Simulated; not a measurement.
# S4CdOs2, a composed functional: a self-consistent calculation at fixed positions

Program: an electronic-structure code (development build), plane waves with its own PAW datasets. The cell is a known structure type with other elements put in, at an estimated volume. It was generated, and needn't be a real material.

## Input

Lengths are in Å, energies in eV and positions fractional. Keys for the starting density, mixing and convergence are left out.

```yaml
crystal:
  lattice:
    - [0.0, 5.530611, 0.0]
    - [5.530611, 0.0, 0.0]
    - [2.765306, 2.765306, -5.129035]
  atoms:
    - { symbol: S, position: [0.37, 0.38, 0.74] }
    - { symbol: S, position: [0.62, 0.11, 0.26] }
    - { symbol: S, position: [0.89, 0.88, 0.74] }
    - { symbol: S, position: [0.12, 0.63, 0.26] }
    - { symbol: Cd, position: [0.5, 0.5, 0.0] }
    - { symbol: Os, position: [0.75, 0.25, 0.5] }
    - { symbol: Os, position: [0.0, 0.0, 0.0] }
kpoints:
  mp_grid: { grid: [4, 4, 4], shift: [0.0, 0.0, 0.5] }
magnetization:
  spin_polarized: false
scf:
  occupations: { method: methfessel_paxton, width: 0.0308 }
  lower_state_search: "off"
hamiltonian:
  pseudopotentials: { kind: paw }
  xc: { exchange: r2scan, correlation: pbesol }
basis:
  ecutwfc: 500
```

## Result

- Free energy: -34731.7432 eV per cell, -4961.6776 eV per atom (its zero depends on the PAW datasets)
- Energy extrapolated to zero smearing: -34731.7433 eV per cell
- Valence electrons: 76
- k-points at the start of the run: 12
- Spin: not polarised

Electrons near each atom are the smooth valence density's integral over a sphere (radii in Å: S 1.32, Cd 1.40, Os 1.40). The spheres may overlap, only waves up to 11 Å⁻¹ are summed, and the values aren't ionic charges.

| Atom | Electrons |
|---|---|
| S 1 | 5.52 |
| S 2 | 5.52 |
| S 3 | 5.52 |
| S 4 | 5.52 |
| Cd 5 | 18.99 |
| Os 6 | 14.82 |
| Os 7 | 14.82 |

Long-wave Fourier components of the smooth valence density, as its integral over the cell times exp(-iG·r), in electrons:

| h k l | d, Å | Re | Im |
|---|---|---|---|
| 0 0 1 | 5.129 | 15.9 | 0.00 |
| 0 1 0 | 4.868 | -3.81 | -12.2 |
| 0 1 1 | 4.868 | -3.81 | 12.2 |
| 1 0 0 | 4.868 | -3.81 | 12.2 |
| 1 0 1 | 4.868 | -3.81 | -12.2 |
| 1 1 1 | 3.911 | 15.4 | 0.00 |
| 1 -1 0 | 3.911 | 15.4 | 0.00 |
| 1 -1 1 | 3.110 | 32.5 | 11.0 |
| 1 -1 -1 | 3.110 | 32.5 | -11.0 |
| 1 1 0 | 3.110 | 32.5 | 11.0 |
| 1 1 2 | 3.110 | 32.5 | -11.0 |
| 0 1 -1 | 2.908 | -4.69 | 8.86 |
| 1 0 -1 | 2.908 | -4.69 | -8.86 |
| 0 1 2 | 2.908 | -4.69 | -8.86 |

This state isn't known to be the ground state.
